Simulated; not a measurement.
# Cs2Cl6Re, PBE: a self-consistent calculation at fixed positions

Program: an electronic-structure code (development build), plane waves with its own PAW datasets. The cell is disordered. It was generated, and needn't be a real material.

## Input

Lengths are in Å, energies in eV and positions fractional. Keys for the starting density, mixing and convergence are left out.

```yaml
crystal:
  lattice:
    - [6.492641, -0.05902, -1.468088]
    - [0.281192, 7.900541, 0.155048]
    - [0.15213, -0.045557, 5.871806]
  atoms:
    - { symbol: Cs, position: [0.644643, 0.949801, 0.43206] }
    - { symbol: Cs, position: [0.948627, 0.444864, 0.601111] }
    - { symbol: Cl, position: [0.467033, 0.319416, 0.701223] }
    - { symbol: Cl, position: [0.121856, 0.03361, 0.195811] }
    - { symbol: Cl, position: [0.753021, 0.268038, 0.059839] }
    - { symbol: Cl, position: [0.278064, 0.517988, 0.137188] }
    - { symbol: Cl, position: [0.901836, 0.797031, 0.981019] }
    - { symbol: Cl, position: [0.640497, 0.582586, 0.06901] }
    - { symbol: Re, position: [0.299827, 0.824975, 0.855704] }
kpoints:
  mp_grid: { grid: [3, 3, 3], shift: [0.5, 0.5, 0.0] }
magnetization:
  spin_polarized: false
scf:
  occupations: { method: fermi_dirac }
  lower_state_search: "off"
hamiltonian:
  pseudopotentials: { kind: paw }
  xc: pbe
basis:
  ecutwfc: 420
```

## Result

- Free energy: -28684.2668 eV per cell, -3187.1408 eV per atom (its zero depends on the PAW datasets)
- Energy extrapolated to zero smearing: -28684.0043 eV per cell
- Valence electrons: 75
- k-points at the start of the run: 14
- Spin: not polarised

Electrons near each atom are the smooth valence density's integral over a sphere (radii in Å: Cs 1.40, Cl 1.28, Re 1.40). The spheres may overlap, only waves up to 11 Å⁻¹ are summed, and the values aren't ionic charges.

| Atom | Electrons |
|---|---|
| Cs 1 | 6.68 |
| Cs 2 | 6.69 |
| Cl 3 | 6.10 |
| Cl 4 | 6.06 |
| Cl 5 | 6.09 |
| Cl 6 | 6.06 |
| Cl 7 | 6.09 |
| Cl 8 | 6.06 |
| Re 9 | 12.91 |

Long-wave Fourier components of the smooth valence density, as the integral over the cell of the density times exp(-iG·r), in electrons:

| h k l | d, Å | Re | Im |
|---|---|---|---|
| 0 1 0 | 7.904 | -1.05 | 8.16 |
| 1 0 0 | 6.527 | -3.15 | -1.96 |
| 0 0 1 | 5.760 | 17.2 | 2.52 |
| 1 1 0 | 5.094 | 9.40 | -3.26 |
| 1 -1 0 | 4.973 | -7.03 | -3.93 |
| 1 0 -1 | 4.810 | -5.72 | -0.44 |
| 0 1 1 | 4.694 | -5.06 | 8.15 |
| 0 1 -1 | 4.617 | 2.00 | 12.0 |
| 1 1 -1 | 4.116 | 15.4 | -5.11 |
| 1 -1 -1 | 4.103 | -4.61 | 4.77 |
| 1 0 1 | 3.953 | 5.85 | -7.99 |
| 0 2 0 | 3.952 | 0.82 | 14.3 |
| 1 1 1 | 3.574 | 15.0 | -3.87 |
| 1 -1 1 | 3.498 | 8.57 | -15.2 |

This state isn't known to be the ground state.
